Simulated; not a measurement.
# Cu2As7Na4Br, r2SCAN: a self-consistent calculation at fixed positions

Program: an electronic-structure code (development build), plane waves with its own PAW datasets. The cell is a crystal's, with a point defect. It was generated, and needn't be a real material.

## Input

Lengths are in Å, energies in eV and positions fractional. Keys for the starting density, mixing and convergence are left out.

```yaml
crystal:
  lattice:
    - [3.852984, -0.01034, -0.032531]
    - [-0.029655, 11.037012, -0.032568]
    - [-0.34337, -0.018716, 6.581504]
  atoms:
    - { symbol: Cu, position: [0.038215, 0.011862, 0.000437] }
    - { symbol: Cu, position: [0.987528, 0.505573, 0.527234] }
    - { symbol: As, position: [0.534129, 0.44764, 0.286188] }
    - { symbol: As, position: [0.436793, 0.962197, 0.21386] }
    - { symbol: As, position: [0.451405, 0.54652, 0.697363] }
    - { symbol: As, position: [0.5817, 0.058344, 0.735824] }
    - { symbol: Na, position: [0.500188, 0.187956, 0.416019] }
    - { symbol: Na, position: [0.534592, 0.670628, 0.06454] }
    - { symbol: Na, position: [0.537905, 0.81181, 0.592608] }
    - { symbol: Na, position: [0.509758, 0.330101, 0.926727] }
    - { symbol: As, position: [0.069886, 0.182917, 0.123839] }
    - { symbol: As, position: [0.03665, 0.69949, 0.397194] }
    - { symbol: Br, position: [0.986126, 0.790691, 0.85437] }
    - { symbol: As, position: [0.984094, 0.316423, 0.617175] }
kpoints:
  mp_grid: { grid: [5, 2, 3], shift: [0.5, 0.0, 0.5] }
magnetization:
  spin_polarized: false
scf:
  occupations: { method: fermi_dirac }
  lower_state_search: "off"
hamiltonian:
  pseudopotentials: { kind: paw }
  xc: r2scan
basis:
  ecutwfc: 500
```

## Result

- Free energy: -56057.8496 eV per cell, -4004.1321 eV per atom (its zero depends on the PAW datasets)
- Energy extrapolated to zero smearing: -56057.7179 eV per cell
- Valence electrons: 186
- k-points at the start of the run: 16
- Spin: not polarised

Electrons near each atom are the smooth valence density's integral over a sphere (radii in Å: Cu 1.40, As 1.40, Na 1.40, Br 1.40). The spheres may overlap, only waves up to 11 Å⁻¹ are summed, and the values aren't ionic charges.

| Atom | Electrons |
|---|---|
| Cu 1 | 19.23 |
| Cu 2 | 19.43 |
| As 3 | 13.86 |
| As 4 | 14.03 |
| As 5 | 14.18 |
| As 6 | 13.82 |
| Na 7 | 8.66 |
| Na 8 | 8.44 |
| Na 9 | 8.65 |
| Na 10 | 8.49 |
| As 11 | 14.23 |
| As 12 | 13.97 |
| Br 13 | 6.24 |
| As 14 | 14.04 |

Long-wave Fourier components of the smooth valence density, as its integral over the cell times exp(-iG·r), in electrons:

| h k l | d, Å | Re | Im |
|---|---|---|---|
| 0 1 0 | 11.037 | -4.54 | -9.35 |
| 0 0 1 | 6.578 | -12.2 | -0.32 |
| 0 1 -1 | 5.666 | 42.0 | -0.23 |
| 0 1 1 | 5.636 | 44.0 | -14.0 |
| 0 2 0 | 5.518 | 24.2 | -11.0 |
| 0 2 -1 | 4.240 | 5.93 | -8.65 |
| 0 2 1 | 4.215 | 1.45 | -0.85 |
| 1 0 0 | 3.846 | -3.02 | -4.66 |
| 0 3 0 | 3.679 | 7.50 | -7.80 |
| 1 -1 0 | 3.638 | -1.05 | -0.76 |
| 1 1 0 | 3.625 | 0.21 | -8.97 |
| 1 0 -1 | 3.411 | 6.57 | -6.85 |
| 0 0 2 | 3.289 | 9.62 | -21.1 |
| 1 -1 -1 | 3.261 | 68.1 | 8.44 |

This state isn't known to be the ground state.
